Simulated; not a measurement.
# Si2O4, r2SCAN: a self-consistent calculation at fixed positions

Program: an electronic-structure code (development build), plane waves with its own PAW datasets. The cell matches entry 9005800 of the Crystallography Open Database, at 0.981 times its volume per atom.

## Input

Lengths are in Å, energies in eV and positions fractional. Keys for the starting density, mixing and convergence are left out.

```yaml
crystal:
  lattice:
    - [4.16634551, 0.0, 0.0]
    - [0.0, 4.16634551, 0.0]
    - [0.0, 0.0, 2.65348781]
  atoms:
    - { symbol: Si, position: [0.0, 0.0, 0.0] }
    - { symbol: Si, position: [0.5, 0.5, 0.5] }
    - { symbol: O, position: [0.3053, 0.3053, 0.0] }
    - { symbol: O, position: [0.1947, 0.8053, 0.5] }
    - { symbol: O, position: [0.6947, 0.6947, 0.0] }
    - { symbol: O, position: [0.8053, 0.1947, 0.5] }
kpoints:
  mp_grid: { grid: [4, 4, 7], shift: [0.5, 0.5, 0.5] }
magnetization:
  spin_polarized: false
scf:
  occupations: { method: fermi_dirac }
  lower_state_search: "off"
hamiltonian:
  pseudopotentials: { kind: paw }
  xc: r2scan
basis:
  ecutwfc: 500
```

## Result

- Free energy: -3559.3263 eV per cell, -593.2210 eV per atom (its zero depends on the PAW datasets)
- Energy extrapolated to zero smearing: -3559.3263 eV per cell
- Valence electrons: 32
- k-points at the start of the run: 12
- Spin: not polarised

Electrons near each atom are the smooth valence density's integral over a sphere (radii in Å: Si 1.40, O 0.95). The spheres may overlap, only waves up to 11 Å⁻¹ are summed, and the values aren't ionic charges.

| Atom | Electrons |
|---|---|
| Si 1 | 6.63 |
| Si 2 | 6.63 |
| O 3 | 6.05 |
| O 4 | 6.05 |
| O 5 | 6.05 |
| O 6 | 6.05 |

Long-wave Fourier components of the smooth valence density, as its integral over the cell times exp(-iG·r), in electrons:

| h k l | d, Å | Re | Im |
|---|---|---|---|
| 1 1 0 | 2.946 | 3.69 | 0.00 |
| 1 -1 0 | 2.946 | 3.69 | 0.00 |
| 0 1 1 | 2.238 | -4.42 | 0.00 |
| 0 1 -1 | 2.238 | -4.42 | 0.00 |
| 1 0 1 | 2.238 | -4.42 | 0.00 |
| 1 0 -1 | 2.238 | -4.42 | 0.00 |
| 0 2 0 | 2.083 | -9.71 | 0.00 |
| 2 0 0 | 2.083 | -9.71 | 0.00 |
| 1 1 1 | 1.972 | -10.8 | 0.00 |
| 1 1 -1 | 1.972 | -10.8 | 0.00 |
| 1 -1 1 | 1.972 | 10.8 | 0.00 |
| 1 -1 -1 | 1.972 | 10.8 | 0.00 |
| 1 2 0 | 1.863 | 6.84 | 0.00 |
| 1 -2 0 | 1.863 | -6.84 | 0.00 |

This state isn't known to be the ground state.
